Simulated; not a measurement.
# Au2, HSE06: a self-consistent calculation at fixed positions

Program: an electronic-structure code (development build), plane waves with its own PAW datasets. The cell is a known structure type with other elements put in, at an estimated volume. It was generated, and needn't be a real material.

## Input

Lengths are in Å, energies in eV and positions fractional. Keys for the starting density, mixing and convergence are left out.

```yaml
crystal:
  lattice:
    - [2.763287, 0.0, 0.0]
    - [-1.381643, 2.393077, 0.0]
    - [0.0, 0.0, 4.459419]
  atoms:
    - { symbol: Au, position: [0.3333, 0.6667, 0.25] }
    - { symbol: Au, position: [0.6666, 0.3333, 0.75] }
kpoints:
  mp_grid: { grid: [5, 5, 3], shift: [0, 0, 0] }
magnetization:
  spin_polarized: false
scf:
  occupations: { method: fermi_dirac, width: 0.0783 }
hamiltonian:
  pseudopotentials: { kind: paw }
  xc: hse06
basis:
  ecutwfc: 420
```

## Result

The hybrid ran on the mesh above. Its free energy and density were then corrected to a 7×7×4 mesh, by adding the change that a PBE run showed between the two meshes.

- Free energy: -26303.9775 eV per cell, -13151.9887 eV per atom (its zero depends on the PAW datasets)
- Valence electrons: 38
- k-points at the start of the run: 18
- Spin: not polarised

Electrons near each atom are the smooth valence density's integral over a sphere (radii in Å: Au 1.40). The spheres may overlap, only waves up to 11 Å⁻¹ are summed, and the values aren't ionic charges.

| Atom | Electrons |
|---|---|
| Au 1 | 18.20 |
| Au 2 | 18.20 |

Long-wave Fourier components of the smooth valence density, as its integral over the cell times exp(-iG·r), in electrons:

| h k l | d, Å | Re | Im |
|---|---|---|---|
| 0 1 0 | 2.393 | -9.20 | 0.00 |
| 1 -1 0 | 2.393 | -9.21 | 0.00 |
| 1 0 0 | 2.393 | -9.21 | 0.00 |
| 0 0 2 | 2.230 | -16.8 | 0.00 |
| 0 1 1 | 2.109 | 13.3 | 0.00 |
| 0 1 -1 | 2.109 | -13.3 | 0.00 |
| 1 0 1 | 2.109 | -13.4 | 0.00 |
| 1 0 -1 | 2.109 | 13.4 | 0.00 |
| 1 -1 1 | 2.109 | 13.4 | 0.00 |
| 1 -1 -1 | 2.109 | -13.4 | 0.00 |
| 0 1 2 | 1.631 | 4.70 | 0.00 |
| 0 1 -2 | 1.631 | 4.70 | 0.00 |
| 1 -1 2 | 1.631 | 4.70 | 0.00 |
| 1 -1 -2 | 1.631 | 4.70 | 0.00 |

This state isn't known to be the ground state.
